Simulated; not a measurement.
# O8Be6Sr2, r2SCAN: a self-consistent calculation at fixed positions

Program: an electronic-structure code (development build), plane waves with its own PAW datasets. The cell is strained, with displaced atoms. It was generated, and needn't be a real material.

## Input

Lengths are in Å, energies in eV and positions fractional. Keys for the starting density, mixing and convergence are left out.

```yaml
crystal:
  lattice:
    - [4.575015, -0.017346, -0.01247]
    - [-2.30253, 4.025889, 0.143772]
    - [-0.024229, 0.308569, 8.883428]
  atoms:
    - { symbol: O, position: [0.671856, 0.327792, 0.247542] }
    - { symbol: O, position: [0.352861, 0.662989, 0.75325] }
    - { symbol: Be, position: [0.020822, 0.000346, 0.997676] }
    - { symbol: Be, position: [0.970875, 0.015366, 0.500608] }
    - { symbol: O, position: [0.682481, 0.015261, 0.993766] }
    - { symbol: O, position: [0.356564, 0.339681, 0.505334] }
    - { symbol: O, position: [0.024363, 0.672611, 0.998078] }
    - { symbol: O, position: [0.670412, 0.985928, 0.477873] }
    - { symbol: O, position: [0.345688, 0.363794, 0.99301] }
    - { symbol: O, position: [0.035431, 0.720209, 0.488251] }
    - { symbol: Sr, position: [0.354028, 0.657668, 0.243961] }
    - { symbol: Sr, position: [0.649513, 0.328618, 0.76372] }
    - { symbol: Be, position: [0.356472, 0.671213, 0.560909] }
    - { symbol: Be, position: [0.368079, 0.669371, 0.913623] }
    - { symbol: Be, position: [0.718986, 0.367446, 0.058807] }
    - { symbol: Be, position: [0.724952, 0.408928, 0.428433] }
kpoints:
  mp_grid: { grid: [5, 5, 2], shift: [0.0, 0.0, 0.0] }
magnetization:
  spin_polarized: false
scf:
  occupations: { method: fermi_dirac }
  lower_state_search: "off"
hamiltonian:
  pseudopotentials: { kind: paw }
  xc: r2scan
basis:
  ecutwfc: 500
```

## Result

- Free energy: -12243.0743 eV per cell, -765.1921 eV per atom (its zero depends on the PAW datasets)
- Energy extrapolated to zero smearing: -12243.0743 eV per cell
- Valence electrons: 80
- k-points at the start of the run: 26
- Spin: not polarised

Electrons near each atom are the smooth valence density's integral over a sphere (radii in Å: O 0.95, Be 1.31, Sr 1.40). The spheres may overlap, only waves up to 11 Å⁻¹ are summed, and the values aren't ionic charges.

| Atom | Electrons |
|---|---|
| O 1 | 5.79 |
| O 2 | 5.88 |
| Be 3 | 4.47 |
| Be 4 | 5.54 |
| O 5 | 5.89 |
| O 6 | 5.88 |
| O 7 | 5.97 |
| O 8 | 6.00 |
| O 9 | 5.94 |
| O 10 | 5.92 |
| Sr 11 | 8.07 |
| Sr 12 | 8.10 |
| Be 13 | 4.28 |
| Be 14 | 5.52 |
| Be 15 | 4.54 |
| Be 16 | 4.07 |

Long-wave Fourier components of the smooth valence density, as the integral over the cell of the density times exp(-iG·r), in electrons:

| h k l | d, Å | Re | Im |
|---|---|---|---|
| 0 0 1 | 8.868 | 1.29 | -0.38 |
| 0 0 2 | 4.434 | 12.9 | 4.03 |
| 0 1 0 | 4.010 | -11.4 | 1.30 |
| 1 -1 0 | 3.986 | -8.99 | 1.45 |
| 1 0 0 | 3.961 | -13.5 | -0.06 |
| 0 1 1 | 3.752 | -1.78 | -1.77 |
| 1 -1 -1 | 3.689 | -2.50 | -0.17 |
| 1 0 1 | 3.658 | 1.43 | -0.78 |
| 1 -1 1 | 3.584 | -1.59 | 2.17 |
| 1 0 -1 | 3.578 | -1.23 | 1.58 |
| 0 1 -1 | 3.563 | -2.91 | -0.93 |
| 0 1 2 | 3.082 | 10.2 | 2.54 |
| 1 -1 -2 | 3.023 | 9.08 | 0.66 |
| 1 0 2 | 2.999 | 8.85 | -1.50 |

This state isn't known to be the ground state.
